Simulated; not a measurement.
# Pd2LaAl3, HSE06: a self-consistent calculation at fixed positions

Program: an electronic-structure code (development build), plane waves with its own PAW datasets. The cell is strained, with displaced atoms. It was generated, and needn't be a real material.

## Input

Lengths are in Å, energies in eV and positions fractional. Keys for the starting density, mixing and convergence are left out.

```yaml
crystal:
  lattice:
    - [5.267974, -0.017994, 0.0208]
    - [-2.64957, 4.628343, 0.014866]
    - [0.015961, 0.022387, 4.149417]
  atoms:
    - { symbol: Pd, position: [0.335986, 0.666153, 0.002934], spin: 1.0 }
    - { symbol: Pd, position: [0.668908, 0.332973, 0.007909], spin: 1.0 }
    - { symbol: La, position: [0.008697, 0.01245, 0.995169] }
    - { symbol: Al, position: [0.510659, 0.000176, 0.480656] }
    - { symbol: Al, position: [0.488254, 0.499468, 0.509691] }
    - { symbol: Al, position: [0.004424, 0.505412, 0.49791] }
kpoints:
  mp_grid: { grid: [2, 2, 3], shift: [0, 0, 0] }
magnetization:
  spin_polarized: true
scf:
  occupations: { method: fermi_dirac }
hamiltonian:
  pseudopotentials: { kind: paw }
  xc: hse06
basis:
  ecutwfc: 420
```

## Result

The hybrid ran on the mesh above. Its free energy and density were then corrected to a 4×4×4 mesh, by adding the change that a PBE run showed between the two meshes.

- Free energy: -21824.0782 eV per cell, -3637.3464 eV per atom (its zero depends on the PAW datasets)
- Valence electrons: 56
- k-points at the start of the run: 8
- Spin: collinear, with every site's spin moment under 0.01 μB

Electrons near each atom are the smooth valence density's integral over a sphere (radii in Å: Pd 1.40, La 1.40, Al 1.40). The spheres may overlap, only waves up to 11 Å⁻¹ are summed, and the values aren't ionic charges.

| Atom | Electrons |
|---|---|
| Pd 1 | 17.68 |
| Pd 2 | 17.65 |
| La 3 | 8.28 |
| Al 4 | 2.47 |
| Al 5 | 2.47 |
| Al 6 | 2.47 |

Long-wave Fourier components of the smooth valence density, as the integral over the cell of the density times exp(-iG·r), in electrons:

| h k l | d, Å | Re | Im |
|---|---|---|---|
| 0 1 0 | 4.619 | -9.56 | -0.54 |
| 1 -1 0 | 4.590 | -9.47 | 0.65 |
| 1 0 0 | 4.563 | -9.54 | -0.20 |
| 0 0 1 | 4.149 | 30.8 | -0.89 |
| 0 1 1 | 3.104 | -7.53 | 0.06 |
| 1 0 1 | 3.088 | -6.89 | 0.54 |
| 1 -1 1 | 3.080 | -7.48 | 0.89 |
| 1 -1 -1 | 3.076 | -6.84 | -0.43 |
| 0 1 -1 | 3.070 | -6.89 | -0.80 |
| 1 0 -1 | 3.051 | -7.58 | -0.58 |
| 1 -2 0 | 2.666 | 23.9 | -0.14 |
| 1 1 0 | 2.651 | 23.7 | -0.62 |
| 2 -1 0 | 2.634 | 23.6 | -0.86 |
| 0 2 0 | 2.309 | -6.78 | -0.39 |

This state isn't known to be the ground state.
